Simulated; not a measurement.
# TaGa3, PBE: a self-consistent calculation at fixed positions

Program: an electronic-structure code (development build), plane waves with its own PAW datasets. The cell matches entry 1522718 of the Crystallography Open Database, at 1.043 times its volume per atom.

## Input

Lengths are in Å, energies in eV and positions fractional. Keys for the starting density, mixing and convergence are left out.

```yaml
crystal:
  lattice:
    - [0.0, 3.849654, 0.0]
    - [3.849654, 0.0, 0.0]
    - [1.924827, 1.924827, -4.413513]
  atoms:
    - { symbol: Ta, position: [0.0, 0.0, 0.0] }
    - { symbol: Ga, position: [0.75, 0.25, 0.5] }
    - { symbol: Ga, position: [0.25, 0.75, 0.5] }
    - { symbol: Ga, position: [0.5, 0.5, 0.0] }
kpoints:
  mp_grid: { grid: [5, 5, 4], shift: [0.5, 0.5, 0.5] }
magnetization:
  spin_polarized: false
scf:
  occupations: { method: fermi_dirac }
  lower_state_search: "off"
hamiltonian:
  pseudopotentials: { kind: paw }
  xc: pbe
basis:
  ecutwfc: 420
```

## Result

- Free energy: -21281.9855 eV per cell, -5320.4964 eV per atom (its zero depends on the PAW datasets)
- Energy extrapolated to zero smearing: -21281.9733 eV per cell
- Valence electrons: 52
- k-points at the start of the run: 30
- Spin: not polarised

Electrons near each atom are the smooth valence density's integral over a sphere (radii in Å: Ta 1.40, Ga 1.40). The spheres may overlap, only waves up to 11 Å⁻¹ are summed, and the values aren't ionic charges.

| Atom | Electrons |
|---|---|
| Ta 1 | 11.18 |
| Ga 2 | 12.17 |
| Ga 3 | 12.17 |
| Ga 4 | 12.25 |

Long-wave Fourier components of the smooth valence density, as its integral over the cell times exp(-iG·r), in electrons:

| h k l | d, Å | Re | Im |
|---|---|---|---|
| 0 0 1 | 4.413 | -1.52 | 0.00 |
| 0 1 0 | 3.529 | -2.04 | 0.00 |
| 0 1 1 | 3.529 | -2.04 | 0.00 |
| 1 0 0 | 3.529 | -2.04 | 0.00 |
| 1 0 1 | 3.529 | -2.04 | 0.00 |
| 1 1 1 | 2.722 | -2.80 | 0.00 |
| 1 -1 0 | 2.722 | -2.81 | 0.00 |
| 0 1 2 | 2.338 | -3.30 | 0.00 |
| 0 1 -1 | 2.338 | -3.30 | 0.00 |
| 1 0 2 | 2.338 | -3.30 | 0.00 |
| 1 0 -1 | 2.338 | -3.30 | 0.00 |
| 1 1 0 | 2.317 | 27.6 | 0.00 |
| 1 1 2 | 2.317 | 27.6 | 0.00 |
| 1 -1 1 | 2.317 | 27.6 | 0.00 |

This state isn't known to be the ground state.
